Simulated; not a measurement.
# F6YCs2Na, r2SCAN with spin-orbit coupling: a self-consistent calculation at fixed positions

Program: an electronic-structure code (development build), plane waves with its own PAW datasets. The cell is strained, with displaced atoms. It was generated, and needn't be a real material.

## Input

Lengths are in Å, energies in eV and positions fractional. Keys for the starting density, mixing and convergence are left out.

```yaml
crystal:
  lattice:
    - [-0.029151, 4.50457, 4.499396]
    - [4.454497, 0.012522, 4.457724]
    - [4.563738, 4.572138, -0.096719]
  atoms:
    - { symbol: F, position: [0.748796, 0.250347, 0.258164] }
    - { symbol: F, position: [0.269664, 0.726444, 0.256755] }
    - { symbol: F, position: [0.212851, 0.765743, 0.765888] }
    - { symbol: F, position: [0.762063, 0.25066, 0.728365] }
    - { symbol: F, position: [0.253808, 0.240153, 0.752316] }
    - { symbol: F, position: [0.753644, 0.742586, 0.263409] }
    - { symbol: "Y", position: [0.994272, 0.014307, 0.002653] }
    - { symbol: Cs, position: [0.245184, 0.275939, 0.247735] }
    - { symbol: Cs, position: [0.750759, 0.753809, 0.73825] }
    - { symbol: Na, position: [0.51035, 0.483029, 0.498236] }
kpoints:
  mp_grid: { grid: [4, 4, 4], shift: [0.0, 0.5, 0.5] }
magnetization:
  noncollinear: true
  spin_orbit: true
scf:
  occupations: { method: gaussian, width: 0.0526 }
hamiltonian:
  pseudopotentials: { kind: paw_fr }
  xc: r2scan
basis:
  ecutwfc: 500
```

## Result

- Free energy: -21566.0622 eV per cell, -2156.6062 eV per atom (its zero depends on the PAW datasets)
- Energy extrapolated to zero smearing: -21566.0622 eV per cell
- Valence electrons: 80
- k-points at the start of the run: 32
- Spin: spinor wavefunctions, with every site's spin moment under 0.01 μB

Electrons near each atom are the smooth valence density's integral over a sphere (radii in Å: F 0.96, Y 1.40, Cs 1.40, Na 1.40). The spheres may overlap, only waves up to 11 Å⁻¹ are summed, and the values aren't ionic charges.

| Atom | Electrons |
|---|---|
| F 1 | 6.74 |
| F 2 | 6.72 |
| F 3 | 6.73 |
| F 4 | 6.73 |
| F 5 | 6.74 |
| F 6 | 6.72 |
| Y 7 | 8.80 |
| Cs 8 | 6.70 |
| Cs 9 | 6.70 |
| Na 10 | 8.54 |

Long-wave Fourier components of the smooth valence density, as the integral over the cell of the density times exp(-iG·r), in electrons:

| h k l | d, Å | Re | Im |
|---|---|---|---|
| 0 0 1 | 5.333 | -1.58 | -0.32 |
| 1 0 0 | 5.229 | 1.45 | 1.00 |
| 1 1 1 | 5.184 | 0.54 | -0.99 |
| 0 1 0 | 5.164 | -1.04 | -1.50 |
| 1 0 1 | 4.531 | 17.2 | -0.55 |
| 1 1 0 | 4.525 | 17.1 | 0.92 |
| 0 1 1 | 4.522 | 17.2 | 3.87 |
| 1 0 -1 | 3.248 | 8.06 | -4.70 |
| 1 1 2 | 3.229 | 7.82 | -0.59 |
| 0 1 -1 | 3.221 | 7.86 | -1.89 |
| 2 1 1 | 3.183 | 7.47 | 2.28 |
| 1 -1 0 | 3.173 | 7.88 | -0.64 |
| 1 2 1 | 3.151 | 7.19 | 0.65 |
| 0 1 2 | 2.767 | -3.95 | -1.33 |

This state isn't known to be the ground state.
